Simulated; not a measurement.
# Sr2F12Pb2, PBE: a self-consistent calculation at fixed positions

Program: an electronic-structure code (development build), plane waves with its own PAW datasets. The cell is strained, with displaced atoms. It was generated, and needn't be a real material.

## Input

Lengths are in Å, energies in eV and positions fractional. Keys for the starting density, mixing and convergence are left out.

```yaml
crystal:
  lattice:
    - [5.176157, 0.02136, -0.122203]
    - [0.02136, 5.035672, 0.182916]
    - [-0.210161, 0.314573, 8.877406]
  atoms:
    - { symbol: Sr, position: [0.007693, 0.981781, 0.993111] }
    - { symbol: Sr, position: [0.006276, 0.998419, 0.493526] }
    - { symbol: F, position: [0.217181, 0.213939, 0.26414] }
    - { symbol: F, position: [0.814206, 0.193258, 0.756514] }
    - { symbol: F, position: [0.83135, 0.798115, 0.275385] }
    - { symbol: F, position: [0.227273, 0.793687, 0.76076] }
    - { symbol: F, position: [0.809634, 0.794087, 0.731655] }
    - { symbol: F, position: [0.185205, 0.797994, 0.236192] }
    - { symbol: F, position: [0.200706, 0.160737, 0.739181] }
    - { symbol: F, position: [0.850099, 0.202857, 0.258045] }
    - { symbol: F, position: [0.988104, 0.528918, 0.498315] }
    - { symbol: F, position: [0.490314, 0.009941, 0.998193] }
    - { symbol: F, position: [0.510144, 0.543797, 0.981979] }
    - { symbol: F, position: [0.509753, 0.493856, 0.484536] }
    - { symbol: Pb, position: [0.472501, 0.485211, 0.238486] }
    - { symbol: Pb, position: [0.484601, 0.498689, 0.766169] }
kpoints:
  mp_grid: { grid: [4, 4, 2], shift: [0.5, 0.0, 0.5] }
magnetization:
  spin_polarized: false
scf:
  occupations: { method: fermi_dirac }
  lower_state_search: "off"
hamiltonian:
  pseudopotentials: { kind: paw }
  xc: pbe
basis:
  ecutwfc: 420
```

## Result

- Free energy: -40600.4243 eV per cell, -2537.5265 eV per atom (its zero depends on the PAW datasets)
- Energy extrapolated to zero smearing: -40600.3466 eV per cell
- Valence electrons: 132
- k-points at the start of the run: 16
- Spin: not polarised

Electrons near each atom are the smooth valence density's integral over a sphere (radii in Å: Sr 1.40, F 0.96, Pb 1.40). The spheres may overlap, only waves up to 11 Å⁻¹ are summed, and the values aren't ionic charges.

| Atom | Electrons |
|---|---|
| Sr 1 | 7.99 |
| Sr 2 | 8.06 |
| F 3 | 6.77 |
| F 4 | 6.64 |
| F 5 | 6.63 |
| F 6 | 6.73 |
| F 7 | 6.67 |
| F 8 | 6.69 |
| F 9 | 6.67 |
| F 10 | 6.66 |
| F 11 | 6.64 |
| F 12 | 6.67 |
| F 13 | 6.76 |
| F 14 | 6.65 |
| Pb 15 | 12.05 |
| Pb 16 | 12.10 |

Long-wave Fourier components of the smooth valence density, as its integral over the cell times exp(-iG·r), in electrons:

| h k l | d, Å | Re | Im |
|---|---|---|---|
| 0 0 1 | 8.853 | 0.10 | 0.19 |
| 1 0 0 | 5.172 | -1.10 | -4.41 |
| 0 1 0 | 5.026 | -3.08 | 2.87 |
| 1 0 -1 | 4.561 | -14.1 | 0.53 |
| 0 1 1 | 4.512 | 8.91 | 3.32 |
| 0 0 2 | 4.426 | -31.0 | 6.25 |
| 1 0 1 | 4.375 | -17.0 | -5.84 |
| 0 1 -1 | 4.242 | 12.9 | -0.82 |
| 1 1 0 | 3.624 | 33.0 | 0.48 |
| 1 -1 0 | 3.585 | 33.6 | -2.20 |
| 0 1 2 | 3.447 | 2.22 | 1.50 |
| 1 0 -2 | 3.445 | 0.46 | 5.76 |
| 1 -1 -1 | 3.425 | -1.88 | 3.41 |
| 1 1 1 | 3.376 | 7.60 | -0.77 |

This state isn't known to be the ground state.
